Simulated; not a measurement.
# GaHGeSr, PBE: a self-consistent calculation at fixed positions

Program: an electronic-structure code (development build), plane waves with its own PAW datasets. The cell is a known structure type with other elements put in, at an estimated volume. It was generated, and needn't be a real material.

## Input

Lengths are in Å, energies in eV and positions fractional. Keys for the starting density, mixing and convergence are left out.

```yaml
crystal:
  lattice:
    - [2.137058, 3.701488, 0.0]
    - [-2.137058, 3.701488, 0.0]
    - [0.0, 0.0, 4.94197]
  atoms:
    - { symbol: Ga, position: [0.6667, 0.6666, 0.5652] }
    - { symbol: H, position: [0.6667, 0.6666, 0.9293] }
    - { symbol: Ge, position: [0.3333, 0.3334, 0.4243] }
    - { symbol: Sr, position: [0.0, 0.0, 0.0] }
kpoints:
  mp_grid: { grid: [5, 5, 4], shift: [0.0, 0.0, 0.5] }
magnetization:
  spin_polarized: false
scf:
  occupations: { method: fermi_dirac }
  lower_state_search: "off"
hamiltonian:
  pseudopotentials: { kind: paw }
  xc: pbe
basis:
  ecutwfc: 420
```

## Result

- Free energy: -11639.9606 eV per cell, -2909.9902 eV per atom (its zero depends on the PAW datasets)
- Energy extrapolated to zero smearing: -11639.9593 eV per cell
- Valence electrons: 38
- k-points at the start of the run: 30
- Spin: not polarised

Electrons near each atom are the smooth valence density's integral over a sphere (radii in Å: Ga 1.40, H 0.66, Ge 1.40, Sr 1.40). The spheres may overlap, only waves up to 11 Å⁻¹ are summed, and the values aren't ionic charges.

| Atom | Electrons |
|---|---|
| Ga 1 | 12.16 |
| H 2 | 0.67 |
| Ge 3 | 13.02 |
| Sr 4 | 8.07 |

Long-wave Fourier components of the smooth valence density, as its integral over the cell times exp(-iG·r), in electrons:

| h k l | d, Å | Re | Im |
|---|---|---|---|
| 0 0 1 | 4.942 | -13.0 | -0.70 |
| 0 1 0 | 3.701 | -5.17 | 0.00 |
| 1 0 0 | 3.701 | -5.16 | 0.00 |
| 1 1 0 | 3.701 | -5.16 | 0.00 |
| 0 1 1 | 2.963 | 5.41 | 1.07 |
| 0 1 -1 | 2.963 | 19.8 | 0.52 |
| 1 0 1 | 2.963 | 5.40 | 1.07 |
| 1 0 -1 | 2.963 | 19.8 | 0.52 |
| 1 1 1 | 2.963 | 19.8 | -0.52 |
| 1 1 -1 | 2.963 | 5.40 | -1.07 |
| 0 0 2 | 2.471 | 14.4 | 1.48 |
| 1 -1 0 | 2.137 | 18.1 | 0.00 |
| 1 2 0 | 2.137 | 18.1 | 0.00 |
| 2 1 0 | 2.137 | 18.1 | 0.00 |

This state isn't known to be the ground state.
